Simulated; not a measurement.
# Y6FeIn2, PBE: a self-consistent calculation at fixed positions

Program: an electronic-structure code (development build), plane waves with its own PAW datasets. The cell is a known structure type with other elements put in, then strained and with its atoms displaced. It was generated, and needn't be a real material.

## Input

Lengths are in Å, energies in eV and positions fractional. Keys for the starting density, mixing and convergence are left out.

```yaml
crystal:
  lattice:
    - [8.158883, 0.042302, -0.013689]
    - [-4.042807, 6.965938, 0.025434]
    - [-0.007036, 0.011033, 4.19109]
  atoms:
    - { symbol: "Y", position: [0.221129, 0.999337, 0.987716] }
    - { symbol: "Y", position: [0.702615, 0.719961, 0.901326] }
    - { symbol: "Y", position: [0.000653, 0.237077, 0.922033] }
    - { symbol: "Y", position: [0.563255, 0.972708, 0.544266] }
    - { symbol: "Y", position: [0.348451, 0.359796, 0.510854] }
    - { symbol: "Y", position: [0.006271, 0.611818, 0.526329] }
    - { symbol: Fe, position: [0.98387, 0.949049, 0.537727] }
    - { symbol: In, position: [0.357344, 0.66776, 0.923515] }
    - { symbol: In, position: [0.691224, 0.328733, 0.972218] }
kpoints:
  mp_grid: { grid: [3, 3, 4], shift: [0.5, 0.0, 0.0] }
magnetization:
  spin_polarized: false
scf:
  occupations: { method: fermi_dirac, width: 0.0895 }
  lower_state_search: "off"
hamiltonian:
  pseudopotentials: { kind: paw }
  xc: pbe
basis:
  ecutwfc: 420
```

## Result

- Free energy: -38767.6361 eV per cell, -4307.5151 eV per atom (its zero depends on the PAW datasets)
- Energy extrapolated to zero smearing: -38767.4885 eV per cell
- Valence electrons: 108
- k-points at the start of the run: 19
- Spin: not polarised

Electrons near each atom are the smooth valence density's integral over a sphere (radii in Å: Y 1.40, Fe 1.40, In 1.40). The spheres may overlap, only waves up to 11 Å⁻¹ are summed, and the values aren't ionic charges.

| Atom | Electrons |
|---|---|
| Y 1 | 9.04 |
| Y 2 | 9.08 |
| Y 3 | 8.98 |
| Y 4 | 8.92 |
| Y 5 | 8.92 |
| Y 6 | 8.89 |
| Fe 7 | 15.70 |
| In 8 | 11.83 |
| In 9 | 11.61 |

Long-wave Fourier components of the smooth valence density, as its integral over the cell times exp(-iG·r), in electrons:

| h k l | d, Å | Re | Im |
|---|---|---|---|
| 1 0 0 | 7.078 | 7.11 | -1.39 |
| 1 -1 0 | 7.014 | 8.67 | -0.22 |
| 0 1 0 | 6.987 | 7.49 | 4.94 |
| 0 0 1 | 4.191 | 3.35 | 21.2 |
| 2 -1 0 | 4.079 | 17.2 | -12.5 |
| 1 1 0 | 4.063 | 12.7 | -1.42 |
| 1 -2 0 | 4.027 | 15.2 | -6.24 |
| 1 0 -1 | 3.607 | -10.2 | 1.38 |
| 1 -1 -1 | 3.607 | -4.82 | 0.76 |
| 1 0 1 | 3.606 | -13.8 | 3.59 |
| 0 1 1 | 3.603 | -15.5 | -4.55 |
| 1 -1 1 | 3.589 | -15.2 | 5.95 |
| 0 1 -1 | 3.586 | -6.57 | -6.22 |
| 2 0 0 | 3.539 | 7.73 | 0.32 |

This state isn't known to be the ground state.
